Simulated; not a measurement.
# Rh2O6, PBE0: a self-consistent calculation at fixed positions

Program: an electronic-structure code (development build), plane waves with its own PAW datasets. The cell is a known structure type with other elements put in, at an estimated volume. It was generated, and needn't be a real material.

## Input

Lengths are in Å, energies in eV and positions fractional. Keys for the starting density, mixing and convergence are left out.

```yaml
crystal:
  lattice:
    - [2.396156, -4.575646, 0.0]
    - [0.0, 2.915227, -4.263748]
    - [3.170697, 4.575646, 0.0]
  atoms:
    - { symbol: Rh, position: [0.105, 0.895, 0.315] }
    - { symbol: Rh, position: [0.605, 0.395, 0.815] }
    - { symbol: O, position: [0.292, 0.0, 0.0] }
    - { symbol: O, position: [0.0, 0.292, 0.0] }
    - { symbol: O, position: [0.708, 0.708, 0.0] }
    - { symbol: O, position: [0.208, 0.5, 0.5] }
    - { symbol: O, position: [0.792, 0.792, 0.5] }
    - { symbol: O, position: [0.5, 0.208, 0.5] }
kpoints:
  mp_grid: { grid: [3, 3, 2], shift: [0, 0, 0] }
magnetization:
  spin_polarized: false
scf:
  occupations: { method: fermi_dirac }
hamiltonian:
  pseudopotentials: { kind: paw }
  xc: pbe0
basis:
  ecutwfc: 420
```

## Result

The hybrid ran on the mesh above. Its free energy and density were then corrected to a 4×4×4 mesh, by adding the change that a PBE run showed between the two meshes.

- Free energy: -16190.4556 eV per cell, -2023.8069 eV per atom (its zero depends on the PAW datasets)
- Valence electrons: 70
- k-points at the start of the run: 8
- Spin: not polarised

Electrons near each atom are the smooth valence density's integral over a sphere (radii in Å: Rh 1.40, O 0.95). The spheres may overlap, only waves up to 11 Å⁻¹ are summed, and the values aren't ionic charges.

| Atom | Electrons |
|---|---|
| Rh 1 | 16.13 |
| Rh 2 | 16.13 |
| O 3 | 5.40 |
| O 4 | 5.39 |
| O 5 | 5.39 |
| O 6 | 5.39 |
| O 7 | 5.39 |
| O 8 | 5.40 |

Long-wave Fourier components of the smooth valence density, as its integral over the cell times exp(-iG·r), in electrons:

| h k l | d, Å | Re | Im |
|---|---|---|---|
| 0 1 1 | 3.777 | 10.7 | -23.4 |
| 1 0 -1 | 3.777 | 10.7 | 23.4 |
| 1 -1 0 | 3.777 | 10.6 | -23.4 |
| 0 1 -1 | 2.769 | -13.1 | 9.33 |
| 1 0 1 | 2.769 | -13.1 | -9.33 |
| 1 -1 -2 | 2.769 | -13.1 | 9.29 |
| 1 1 0 | 2.583 | 7.48 | 0.00 |
| 2 -1 -1 | 2.583 | 7.46 | 0.00 |
| 1 -2 -1 | 2.583 | 7.46 | 0.00 |
| 1 0 -2 | 2.386 | -0.03 | -0.01 |
| 0 1 2 | 2.386 | 0.03 | -0.01 |
| 0 0 2 | 2.350 | 9.93 | 12.0 |
| 1 1 -1 | 2.263 | -0.03 | -16.5 |
| 2 -1 -2 | 2.263 | 0.01 | 16.5 |

This state isn't known to be the ground state.
